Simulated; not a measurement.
# La3Nb2O10, r2SCAN: a self-consistent calculation at fixed positions

Program: an electronic-structure code (development build), plane waves with its own PAW datasets. The cell is a known structure type with other elements put in, then strained and with its atoms displaced. It was generated, and needn't be a real material.

## Input

Lengths are in Å, energies in eV and positions fractional. Keys for the starting density, mixing and convergence are left out.

```yaml
crystal:
  lattice:
    - [4.001628, 3.951611, 0.047973]
    - [4.041442, -3.991164, 0.125777]
    - [2.94019, 0.046162, -6.39526]
  atoms:
    - { symbol: La, position: [0.499027, 0.507356, 5.6e-05] }
    - { symbol: La, position: [0.239221, 0.762831, 0.49843] }
    - { symbol: La, position: [0.75936, 0.249842, 0.494397] }
    - { symbol: Nb, position: [0.125987, 0.130595, 0.826986] }
    - { symbol: Nb, position: [0.867445, 0.86775, 0.179129] }
    - { symbol: O, position: [0.853392, 0.854181, 0.897643] }
    - { symbol: O, position: [0.148851, 0.145064, 0.098891] }
    - { symbol: O, position: [0.374794, 0.905615, 0.786254] }
    - { symbol: O, position: [0.097588, 0.622324, 0.211585] }
    - { symbol: O, position: [0.618189, 0.099184, 0.206172] }
    - { symbol: O, position: [0.903333, 0.368199, 0.788938] }
    - { symbol: O, position: [0.406166, 0.39131, 0.712358] }
    - { symbol: O, position: [0.597804, 0.601213, 0.280354] }
    - { symbol: O, position: [0.164786, 0.173203, 0.524837] }
    - { symbol: O, position: [0.817599, 0.814088, 0.479391] }
kpoints:
  mp_grid: { grid: [4, 4, 3], shift: [0.0, 0.0, 0.5] }
magnetization:
  spin_polarized: false
scf:
  occupations: { method: fermi_dirac, width: 0.0109 }
  lower_state_search: "off"
hamiltonian:
  pseudopotentials: { kind: paw }
  xc: r2scan
basis:
  ecutwfc: 500
```

## Result

- Free energy: -33626.7416 eV per cell, -2241.7828 eV per atom (its zero depends on the PAW datasets)
- Energy extrapolated to zero smearing: -33626.7387 eV per cell
- Valence electrons: 119
- k-points at the start of the run: 26
- Spin: not polarised

Electrons near each atom are the smooth valence density's integral over a sphere (radii in Å: La 1.40, Nb 1.40, O 0.95). The spheres may overlap, only waves up to 11 Å⁻¹ are summed, and the values aren't ionic charges.

| Atom | Electrons |
|---|---|
| La 1 | 8.09 |
| La 2 | 8.12 |
| La 3 | 8.14 |
| Nb 4 | 12.49 |
| Nb 5 | 12.33 |
| O 6 | 5.74 |
| O 7 | 5.75 |
| O 8 | 5.74 |
| O 9 | 5.75 |
| O 10 | 5.72 |
| O 11 | 5.77 |
| O 12 | 5.76 |
| O 13 | 5.78 |
| O 14 | 5.71 |
| O 15 | 5.70 |

Long-wave Fourier components of the smooth valence density, as its integral over the cell times exp(-iG·r), in electrons:

| h k l | d, Å | Re | Im |
|---|---|---|---|
| 0 0 1 | 6.456 | 2.34 | -0.30 |
| 0 1 0 | 5.452 | 10.9 | 0.01 |
| 1 0 0 | 5.361 | 10.9 | 0.39 |
| 1 0 1 | 4.919 | 16.6 | 0.16 |
| 0 1 1 | 4.899 | 18.1 | 0.55 |
| 1 -1 0 | 3.971 | 21.8 | -0.31 |
| 1 1 1 | 3.952 | 16.5 | 0.75 |
| 1 1 0 | 3.690 | 5.74 | -1.21 |
| 0 1 -1 | 3.686 | -12.6 | -0.83 |
| 1 0 -1 | 3.622 | -12.4 | -0.66 |
| 1 -1 1 | 3.411 | 12.5 | 0.97 |
| 1 -1 -1 | 3.354 | 12.2 | 0.37 |
| 1 0 2 | 3.230 | -0.70 | 0.80 |
| 0 0 2 | 3.228 | -8.46 | -0.19 |

This state isn't known to be the ground state.
